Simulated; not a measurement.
# Os2O5Sr3Br2, a composed functional: a self-consistent calculation at fixed positions

Program: an electronic-structure code (development build), plane waves with its own PAW datasets. The cell is a known structure type with other elements put in, then strained and with its atoms displaced. It was generated, and needn't be a real material.

## Input

Lengths are in Å, energies in eV and positions fractional. Keys for the starting density, mixing and convergence are left out.

```yaml
crystal:
  lattice:
    - [0.006886, 3.977724, -0.002451]
    - [3.968679, 0.006886, -0.001798]
    - [1.993558, 2.000179, -12.786286]
  atoms:
    - { symbol: Os, position: [0.403323, 0.38101, 0.162085] }
    - { symbol: Os, position: [0.550326, 0.572707, 0.85961] }
    - { symbol: O, position: [0.121699, 0.658087, 0.827104] }
    - { symbol: O, position: [0.527882, 0.050956, 0.845724] }
    - { symbol: O, position: [0.873278, 0.381005, 0.1748] }
    - { symbol: O, position: [0.384091, 0.866411, 0.170493] }
    - { symbol: Sr, position: [0.127659, 0.162841, 0.708828] }
    - { symbol: Sr, position: [0.815924, 0.883537, 0.285269] }
    - { symbol: Br, position: [0.265842, 0.337184, 0.409902] }
    - { symbol: Br, position: [0.759462, 0.667309, 0.593989] }
    - { symbol: Sr, position: [0.053627, 0.992777, 0.009454] }
    - { symbol: O, position: [0.54339, 0.528701, 0.002292] }
kpoints:
  mp_grid: { grid: [5, 5, 2], shift: [0.5, 0.0, 0.0] }
magnetization:
  spin_polarized: false
scf:
  occupations: { method: fermi_dirac }
  lower_state_search: "off"
hamiltonian:
  pseudopotentials: { kind: paw }
  xc: { exchange: { pbe: 0.31, b88: 0.69 }, correlation: lyp }
basis:
  ecutwfc: 420
```

## Result

- Free energy: -41885.0062 eV per cell, -3490.4172 eV per atom (its zero depends on the PAW datasets)
- Energy extrapolated to zero smearing: -41884.8878 eV per cell
- Valence electrons: 106
- k-points at the start of the run: 26
- Spin: not polarised

Electrons near each atom are the smooth valence density's integral over a sphere (radii in Å: Os 1.40, O 0.95, Sr 1.40, Br 1.40). The spheres may overlap, only waves up to 11 Å⁻¹ are summed, and the values aren't ionic charges.

| Atom | Electrons |
|---|---|
| Os 1 | 15.38 |
| Os 2 | 15.69 |
| O 3 | 5.81 |
| O 4 | 5.80 |
| O 5 | 5.83 |
| O 6 | 5.82 |
| Sr 7 | 8.14 |
| Sr 8 | 8.23 |
| Br 9 | 6.12 |
| Br 10 | 6.16 |
| Sr 11 | 8.06 |
| O 12 | 5.80 |

Long-wave Fourier components of the smooth valence density, as its integral over the cell times exp(-iG·r), in electrons:

| h k l | d, Å | Re | Im |
|---|---|---|---|
| 0 0 1 | 12.784 | 29.1 | -2.18 |
| 0 0 2 | 6.392 | -16.6 | 0.08 |
| 0 0 3 | 4.261 | -21.3 | 5.42 |
| 1 0 1 | 3.931 | -14.2 | -2.23 |
| 1 0 0 | 3.930 | -14.1 | -4.77 |
| 0 1 1 | 3.922 | -14.0 | 1.51 |
| 0 1 0 | 3.921 | -12.2 | 0.41 |
| 1 0 2 | 3.606 | -3.41 | -3.86 |
| 1 0 -1 | 3.603 | -12.6 | -3.50 |
| 0 1 2 | 3.599 | -12.1 | 2.08 |
| 0 1 -1 | 3.596 | 0.79 | 2.44 |
| 0 0 4 | 3.196 | -12.2 | 4.39 |
| 1 0 3 | 3.142 | 5.41 | -0.67 |
| 1 0 -2 | 3.138 | 3.85 | 6.37 |

This state isn't known to be the ground state.
